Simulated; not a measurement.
# BeRb2Se2O6, LDA: a self-consistent calculation at fixed positions

Program: an electronic-structure code (development build), plane waves with its own PAW datasets. The cell is a known structure type with other elements put in, at an estimated volume. It was generated, and needn't be a real material.

## Input

Lengths are in Å, energies in eV and positions fractional. Keys for the starting density, mixing and convergence are left out.

```yaml
crystal:
  lattice:
    - [5.664217, 0.0, 0.0]
    - [-2.832108, 4.90536, 0.0]
    - [-2.832108, 1.63512, 6.458023]
  atoms:
    - { symbol: Be, position: [0.0, 0.0, 0.0] }
    - { symbol: Rb, position: [0.8038, 0.1962, 0.4113] }
    - { symbol: Rb, position: [0.1962, 0.8038, 0.5887] }
    - { symbol: Se, position: [0.62695, 0.37305, 0.88075] }
    - { symbol: Se, position: [0.37305, 0.62695, 0.11925] }
    - { symbol: O, position: [0.74441, 0.25559, 0.77203] }
    - { symbol: O, position: [0.74441, 0.71679, 0.77203] }
    - { symbol: O, position: [0.28321, 0.25559, 0.77203] }
    - { symbol: O, position: [0.25559, 0.74441, 0.22797] }
    - { symbol: O, position: [0.71679, 0.74441, 0.22797] }
    - { symbol: O, position: [0.25559, 0.28321, 0.22797] }
kpoints:
  mp_grid: { grid: [4, 4, 3], shift: [0.5, 0.5, 0.0] }
magnetization:
  spin_polarized: false
scf:
  occupations: { method: gaussian, width: 0.069 }
  lower_state_search: "off"
hamiltonian:
  pseudopotentials: { kind: paw }
  xc: lda
basis:
  ecutwfc: 420
```

## Result

- Free energy: -20525.9091 eV per cell, -1865.9917 eV per atom (its zero depends on the PAW datasets)
- Energy extrapolated to zero smearing: -20525.9091 eV per cell
- Valence electrons: 88
- k-points at the start of the run: 16
- Spin: not polarised

Electrons near each atom are the smooth valence density's integral over a sphere (radii in Å: Be 1.31, Rb 1.40, Se 1.40, O 0.95). The spheres may overlap, only waves up to 11 Å⁻¹ are summed, and the values aren't ionic charges.

| Atom | Electrons |
|---|---|
| Be 1 | 0.99 |
| Rb 2 | 7.46 |
| Rb 3 | 7.46 |
| Se 4 | 17.26 |
| Se 5 | 17.26 |
| O 6 | 5.73 |
| O 7 | 5.73 |
| O 8 | 5.73 |
| O 9 | 5.73 |
| O 10 | 5.73 |
| O 11 | 5.73 |

Long-wave Fourier components of the smooth valence density, as its integral over the cell times exp(-iG·r), in electrons:

| h k l | d, Å | Re | Im |
|---|---|---|---|
| 0 0 1 | 6.458 | 14.5 | 0.00 |
| 0 1 0 | 4.755 | -16.2 | 0.00 |
| 1 0 0 | 4.755 | -16.2 | 0.00 |
| 1 -1 -1 | 4.755 | -16.3 | 0.00 |
| 1 0 -1 | 4.376 | 1.04 | 0.00 |
| 0 1 1 | 4.376 | 1.04 | 0.00 |
| 1 -1 0 | 4.376 | 1.03 | 0.00 |
| 0 1 -1 | 3.446 | -30.4 | 0.00 |
| 1 0 1 | 3.446 | -30.4 | 0.00 |
| 1 -1 -2 | 3.446 | -30.4 | 0.00 |
| 0 0 2 | 3.229 | -20.8 | 0.00 |
| 1 0 -2 | 3.041 | 27.5 | 0.00 |
| 0 1 2 | 3.041 | 27.5 | 0.00 |
| 1 -1 1 | 3.041 | 27.5 | 0.00 |

This state isn't known to be the ground state.
